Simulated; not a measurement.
# CoTaSr2O6, PBE +U: a self-consistent calculation at fixed positions

Program: an electronic-structure code (development build), plane waves with its own PAW datasets. The cell is a known structure type with other elements put in, at an estimated volume. It was generated, and needn't be a real material.

## Input

Lengths are in Å, energies in eV and positions fractional. Keys for the starting density, mixing and convergence are left out.

```yaml
crystal:
  lattice:
    - [0.0, 3.916255, 3.916255]
    - [3.916255, 0.0, 3.916255]
    - [3.916255, 3.916255, 0.0]
  atoms:
    - { symbol: Co, position: [0.0, 0.0, 0.0], spin: 4.0 }
    - { symbol: Ta, position: [0.5, 0.5, 0.5] }
    - { symbol: Sr, position: [0.25, 0.25, 0.25] }
    - { symbol: Sr, position: [0.75, 0.75, 0.75] }
    - { symbol: O, position: [0.754069258, 0.245930742, 0.245930742] }
    - { symbol: O, position: [0.245930742, 0.754069258, 0.754069258] }
    - { symbol: O, position: [0.245930742, 0.754069258, 0.245930742] }
    - { symbol: O, position: [0.754069258, 0.245930742, 0.754069258] }
    - { symbol: O, position: [0.245930742, 0.245930742, 0.754069258] }
    - { symbol: O, position: [0.754069258, 0.754069258, 0.245930742] }
kpoints:
  mp_grid: { grid: [4, 4, 4], shift: [0.0, 0.0, 0.0] }
magnetization:
  spin_polarized: true
scf:
  occupations: { method: gaussian, width: 0.0182 }
hamiltonian:
  pseudopotentials: { kind: paw }
  xc: pbe
  hubbard:
    projectors: all-electron-ortho-atomic
    sites: [{ species: Co, l: d, u_eff: 3.75 }]
basis:
  ecutwfc: 420
```

## Result

- Free energy: -25559.9364 eV per cell, -2555.9936 eV per atom (its zero depends on the PAW datasets)
- Energy extrapolated to zero smearing: -25559.9364 eV per cell
- Valence electrons: 86
- k-points at the start of the run: 36 (the crystal's symmetry wasn't imposed)
- Spin: collinear, with every site's spin moment under 0.01 μB

Electrons near each atom are the smooth valence density's integral over a sphere (radii in Å: Co 1.39, Ta 1.40, Sr 1.40, O 0.95). The spheres may overlap, only waves up to 11 Å⁻¹ are summed, and the values aren't ionic charges.

| Atom | Electrons |
|---|---|
| Co 1 | 17.66 |
| Ta 2 | 11.93 |
| Sr 3 | 8.05 |
| Sr 4 | 8.05 |
| O 5 | 5.74 |
| O 6 | 5.74 |
| O 7 | 5.74 |
| O 8 | 5.74 |
| O 9 | 5.74 |
| O 10 | 5.74 |

Eigenvalues of the Hubbard occupation matrices (spin up; spin down):

- Co 1 3d: 0.33 0.33 0.99 0.99 0.99; 0.33 0.33 0.99 0.99 0.99

Long-wave Fourier components of the smooth valence density, as its integral over the cell times exp(-iG·r), in electrons:

| h k l | d, Å | Re | Im |
|---|---|---|---|
| 0 0 1 | 4.522 | 6.19 | 0.00 |
| 0 1 0 | 4.522 | 6.19 | 0.00 |
| 1 0 0 | 4.522 | 6.19 | 0.00 |
| 1 1 1 | 4.522 | 6.19 | 0.00 |
| 0 1 1 | 3.916 | 20.3 | 0.00 |
| 1 0 1 | 3.916 | 20.3 | 0.00 |
| 1 1 0 | 3.916 | 20.3 | 0.00 |
| 0 1 -1 | 2.769 | 17.6 | 0.00 |
| 1 0 -1 | 2.769 | 17.6 | 0.00 |
| 1 1 2 | 2.769 | 17.6 | 0.00 |
| 1 2 1 | 2.769 | 17.6 | 0.00 |
| 1 -1 0 | 2.769 | 17.6 | 0.00 |
| 2 1 1 | 2.769 | 17.6 | 0.00 |
| 1 1 -1 | 2.362 | 5.97 | 0.00 |

This state isn't known to be the ground state.
